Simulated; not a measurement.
# HgSc, HSE06: a self-consistent calculation at fixed positions

Program: an electronic-structure code (development build), plane waves with its own PAW datasets. The cell is a known structure type with other elements put in, then strained and with its atoms displaced. It was generated, and needn't be a real material.

## Input

Lengths are in Å, energies in eV and positions fractional. Keys for the starting density, mixing and convergence are left out.

```yaml
crystal:
  lattice:
    - [3.689436, 0.044615, 0.101929]
    - [0.044615, 3.628547, 0.112593]
    - [0.101929, 0.112593, 3.651868]
  atoms:
    - { symbol: Hg, position: [0.481424, 0.425759, 0.39468] }
    - { symbol: Sc, position: [0.03083, 0.044348, 0.965598] }
kpoints:
  mp_grid: { grid: [3, 3, 3], shift: [0, 0, 0] }
magnetization:
  spin_polarized: false
scf:
  occupations: { method: fermi_dirac, width: 0.0157 }
hamiltonian:
  pseudopotentials: { kind: paw }
  xc: hse06
basis:
  ecutwfc: 420
```

## Result

The hybrid ran on the mesh above. Its free energy and density were then corrected to a 5×5×5 mesh, by adding the change that a PBE run showed between the two meshes.

- Free energy: -15953.2282 eV per cell, -7976.6141 eV per atom (its zero depends on the PAW datasets)
- Valence electrons: 31
- k-points at the start of the run: 14
- Spin: not polarised

Electrons near each atom are the smooth valence density's integral over a sphere (radii in Å: Hg 1.40, Sc 1.40). The spheres may overlap, only waves up to 11 Å⁻¹ are summed, and the values aren't ionic charges.

| Atom | Electrons |
|---|---|
| Hg 1 | 18.70 |
| Sc 2 | 9.29 |

Long-wave Fourier components of the smooth valence density, as its integral over the cell times exp(-iG·r), in electrons:

| h k l | d, Å | Re | Im |
|---|---|---|---|
| 1 0 0 | 3.684 | -7.32 | -3.10 |
| 0 0 1 | 3.643 | -4.33 | -7.33 |
| 0 1 0 | 3.623 | -5.96 | -8.48 |
| 1 0 1 | 2.664 | 13.5 | 7.95 |
| 0 1 1 | 2.651 | 10.2 | 9.68 |
| 1 1 0 | 2.612 | 13.9 | 3.55 |
| 1 -1 0 | 2.555 | 15.3 | -3.21 |
| 1 0 -1 | 2.523 | 13.8 | -7.54 |
| 0 1 -1 | 2.494 | 14.8 | -4.48 |
| 1 1 1 | 2.211 | 1.72 | -9.64 |
| 1 -1 -1 | 2.097 | -0.03 | 6.42 |
| 1 -1 1 | 2.087 | -3.66 | -1.21 |
| 1 1 -1 | 2.044 | -4.65 | -2.06 |
| 2 0 0 | 1.842 | 9.87 | 0.20 |

This state isn't known to be the ground state.
